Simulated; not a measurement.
# KMgF3, a composed functional: a self-consistent calculation at fixed positions

Program: an electronic-structure code (development build), plane waves with its own PAW datasets. The cell matches entry 9006363 of the Crystallography Open Database, at 0.988 times its volume per atom.

## Input

Lengths are in Å, energies in eV and positions fractional. Keys for the starting density, mixing and convergence are left out.

```yaml
crystal:
  lattice:
    - [3.96988805, 0.0, 0.0]
    - [0.0, 3.96988805, 0.0]
    - [0.0, 0.0, 3.96988805]
  atoms:
    - { symbol: K, position: [0.5, 0.5, 0.5] }
    - { symbol: Mg, position: [0.0, 0.0, 0.0] }
    - { symbol: F, position: [0.5, 0.0, 0.0] }
    - { symbol: F, position: [0.0, 0.5, 0.0] }
    - { symbol: F, position: [0.0, 0.0, 0.5] }
kpoints:
  mp_grid: { grid: [5, 5, 5], shift: [0.0, 0.0, 0.0] }
magnetization:
  spin_polarized: false
scf:
  occupations: { method: fermi_dirac }
  lower_state_search: "off"
hamiltonian:
  pseudopotentials: { kind: paw }
  xc:
    exchange: { pbe: { weight: 1.0, kappa: 0.767, mu: 0.246 } }
    correlation: pbesol
basis:
  ecutwfc: 420
```

## Result

- Free energy: -5920.2558 eV per cell, -1184.0512 eV per atom (its zero depends on the PAW datasets)
- Energy extrapolated to zero smearing: -5920.2558 eV per cell
- Valence electrons: 40
- k-points at the start of the run: 10
- Spin: not polarised

Electrons near each atom are the smooth valence density's integral over a sphere (radii in Å: K 1.40, Mg 1.40, F 0.96). The spheres may overlap, only waves up to 11 Å⁻¹ are summed, and the values aren't ionic charges.

| Atom | Electrons |
|---|---|
| K 1 | 7.87 |
| Mg 2 | 9.95 |
| F 3 | 6.77 |
| F 4 | 6.77 |
| F 5 | 6.77 |

Long-wave Fourier components of the smooth valence density, as its integral over the cell times exp(-iG·r), in electrons:

| h k l | d, Å | Re | Im |
|---|---|---|---|
| 0 0 1 | 3.970 | 7.82 | 0.00 |
| 0 1 0 | 3.970 | 7.82 | 0.00 |
| 1 0 0 | 3.970 | 7.82 | 0.00 |
| 0 1 1 | 2.807 | 6.29 | 0.00 |
| 0 1 -1 | 2.807 | 6.29 | 0.00 |
| 1 0 1 | 2.807 | 6.29 | 0.00 |
| 1 0 -1 | 2.807 | 6.29 | 0.00 |
| 1 1 0 | 2.807 | 6.29 | 0.00 |
| 1 -1 0 | 2.807 | 6.29 | 0.00 |
| 1 1 1 | 2.292 | -11.3 | 0.00 |
| 1 1 -1 | 2.292 | -11.3 | 0.00 |
| 1 -1 1 | 2.292 | -11.3 | 0.00 |
| 1 -1 -1 | 2.292 | -11.3 | 0.00 |
| 0 0 2 | 1.985 | 20.6 | 0.00 |

This state isn't known to be the ground state.
